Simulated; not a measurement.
# Pd3Tl3Pr3, r2SCAN: a self-consistent calculation at fixed positions

Program: an electronic-structure code (development build), plane waves with its own PAW datasets. The cell matches entry 1523610 of the Crystallography Open Database, at 0.967 times its volume per atom.

## Input

Lengths are in Å, energies in eV and positions fractional. Keys for the starting density, mixing and convergence are left out.

```yaml
crystal:
  lattice:
    - [7.75762472, 0.0, 0.0]
    - [-3.87881236, 6.71829685, 0.0]
    - [0.0, 0.0, 3.88672427]
  atoms:
    - { symbol: Pd, position: [0.0, 0.0, 0.5] }
    - { symbol: Tl, position: [0.245, 0.0, 0.5] }
    - { symbol: Tl, position: [0.755, 0.755, 0.5] }
    - { symbol: Tl, position: [0.0, 0.245, 0.5] }
    - { symbol: Pd, position: [0.3333, 0.6667, 0.0] }
    - { symbol: Pd, position: [0.6667, 0.3333, 0.0] }
    - { symbol: Pr, position: [0.585, 0.0, 0.5] }
    - { symbol: Pr, position: [0.415, 0.415, 0.5] }
    - { symbol: Pr, position: [0.0, 0.585, 0.5] }
kpoints:
  mp_grid: { grid: [3, 3, 5], shift: [0.0, 0.0, 0.0] }
magnetization:
  spin_polarized: false
scf:
  occupations: { method: fermi_dirac }
  lower_state_search: standard
hamiltonian:
  pseudopotentials: { kind: paw }
  xc: r2scan
basis:
  ecutwfc: 500
```

## Result

- Free energy: -76151.5341 eV per cell, -8461.2816 eV per atom (its zero depends on the PAW datasets)
- Energy extrapolated to zero smearing: -76151.0649 eV per cell
- Valence electrons: 132
- k-points at the start of the run: 12
- Spin: not polarised

Electrons near each atom are the smooth valence density's integral over a sphere (radii in Å: Pd 1.40, Tl 1.40, Pr 1.40). The spheres may overlap, only waves up to 11 Å⁻¹ are summed, and the values aren't ionic charges.

| Atom | Electrons |
|---|---|
| Pd 1 | 20.47 |
| Tl 2 | 12.86 |
| Tl 3 | 12.86 |
| Tl 4 | 12.86 |
| Pd 5 | 17.31 |
| Pd 6 | 17.31 |
| Pr 7 | 10.67 |
| Pr 8 | 10.67 |
| Pr 9 | 10.67 |

Long-wave Fourier components of the smooth valence density, as its integral over the cell times exp(-iG·r), in electrons:

| h k l | d, Å | Re | Im |
|---|---|---|---|
| 1 -1 0 | 6.718 | 4.17 | 0.00 |
| 0 1 0 | 6.718 | 4.19 | 0.00 |
| 1 0 0 | 6.718 | 4.19 | 0.00 |
| 0 0 1 | 3.887 | -35.3 | 0.00 |
| 1 -2 0 | 3.879 | 23.9 | -2.71 |
| 2 -1 0 | 3.879 | 23.9 | 2.71 |
| 1 1 0 | 3.879 | 23.9 | -2.71 |
| 1 -1 1 | 3.364 | -28.9 | 0.00 |
| 1 -1 -1 | 3.364 | -28.9 | 0.00 |
| 0 1 1 | 3.364 | -28.9 | 0.00 |
| 0 1 -1 | 3.364 | -28.9 | 0.00 |
| 1 0 1 | 3.364 | -28.9 | 0.00 |
| 1 0 -1 | 3.364 | -28.9 | 0.00 |
| 2 -2 0 | 3.359 | 4.99 | 0.00 |

This state isn't known to be the ground state.
